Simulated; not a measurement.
# O2Cl2Ti2, r2SCAN +U: a self-consistent calculation at fixed positions

Program: an electronic-structure code (development build), plane waves with its own PAW datasets. The cell matches entry 1534961 of the Crystallography Open Database, at 1.024 times its volume per atom.

## Input

Lengths are in Å, energies in eV and positions fractional. Keys for the starting density, mixing and convergence are left out.

```yaml
crystal:
  lattice:
    - [3.81630405, 0.0, 0.0]
    - [0.0, 3.38790225, 0.0]
    - [0.0, 0.0, 8.10939411]
  atoms:
    - { symbol: O, position: [0.75, 0.75, 0.9446] }
    - { symbol: O, position: [0.25, 0.25, 0.0554] }
    - { symbol: Cl, position: [0.25, 0.25, 0.66804] }
    - { symbol: Cl, position: [0.75, 0.75, 0.33196] }
    - { symbol: Ti, position: [0.25, 0.75, 0.88068] }
    - { symbol: Ti, position: [0.75, 0.25, 0.11932] }
kpoints:
  mp_grid: { grid: [5, 5, 3], shift: [0.0, 0.0, 0.5] }
magnetization:
  spin_polarized: true
scf:
  occupations: { method: fermi_dirac }
hamiltonian:
  pseudopotentials: { kind: paw }
  xc: r2scan
  hubbard:
    projectors: all-electron-ortho-atomic
    sites: [{ species: Ti, l: d, u: 2.94, j: 0.76 }]
basis:
  ecutwfc: 500
```

## Result

- Free energy: -8321.0851 eV per cell, -1386.8475 eV per atom (its zero depends on the PAW datasets)
- Energy extrapolated to zero smearing: -8321.0851 eV per cell
- Valence electrons: 50
- k-points at the start of the run: 18
- Spin: collinear
- Total spin moment of the cell: about 2.0 μB

Electrons near each atom are the smooth valence density's integral over a sphere (radii in Å: O 0.95, Cl 1.28, Ti 1.40). The spheres may overlap, only waves up to 11 Å⁻¹ are summed, and the values aren't ionic charges. The spin moments are the program's own, from other spheres that don't overlap.

| Atom | Electrons | Spin moment, μB |
|---|---|---|
| O 1 | 5.81 | -0.01 |
| O 2 | 5.81 | -0.01 |
| Cl 3 | 6.30 | 0.01 |
| Cl 4 | 6.30 | 0.01 |
| Ti 5 | 11.15 | 0.70 |
| Ti 6 | 11.15 | 0.70 |

Long-wave Fourier components of the smooth valence density, as its integral over the cell times exp(-iG·r), in electrons:

| h k l | d, Å | Re | Im |
|---|---|---|---|
| 0 0 1 | 8.109 | 20.5 | 0.00 |
| 0 0 2 | 4.055 | 4.22 | 0.00 |
| 1 0 1 | 3.453 | 14.8 | 0.00 |
| 1 0 -1 | 3.453 | -14.8 | 0.00 |
| 0 1 1 | 3.126 | -6.66 | 0.00 |
| 0 1 -1 | 3.126 | 6.66 | 0.00 |
| 1 0 2 | 2.779 | 2.77 | 0.00 |
| 1 0 -2 | 2.779 | -2.77 | 0.00 |
| 0 0 3 | 2.703 | 1.97 | 0.00 |
| 0 1 2 | 2.600 | -22.6 | 0.00 |
| 0 1 -2 | 2.600 | 22.6 | 0.00 |
| 1 1 0 | 2.534 | -0.72 | 0.00 |
| 1 -1 0 | 2.534 | 0.72 | 0.00 |
| 1 1 1 | 2.418 | 3.86 | 0.00 |

This state isn't known to be the ground state.
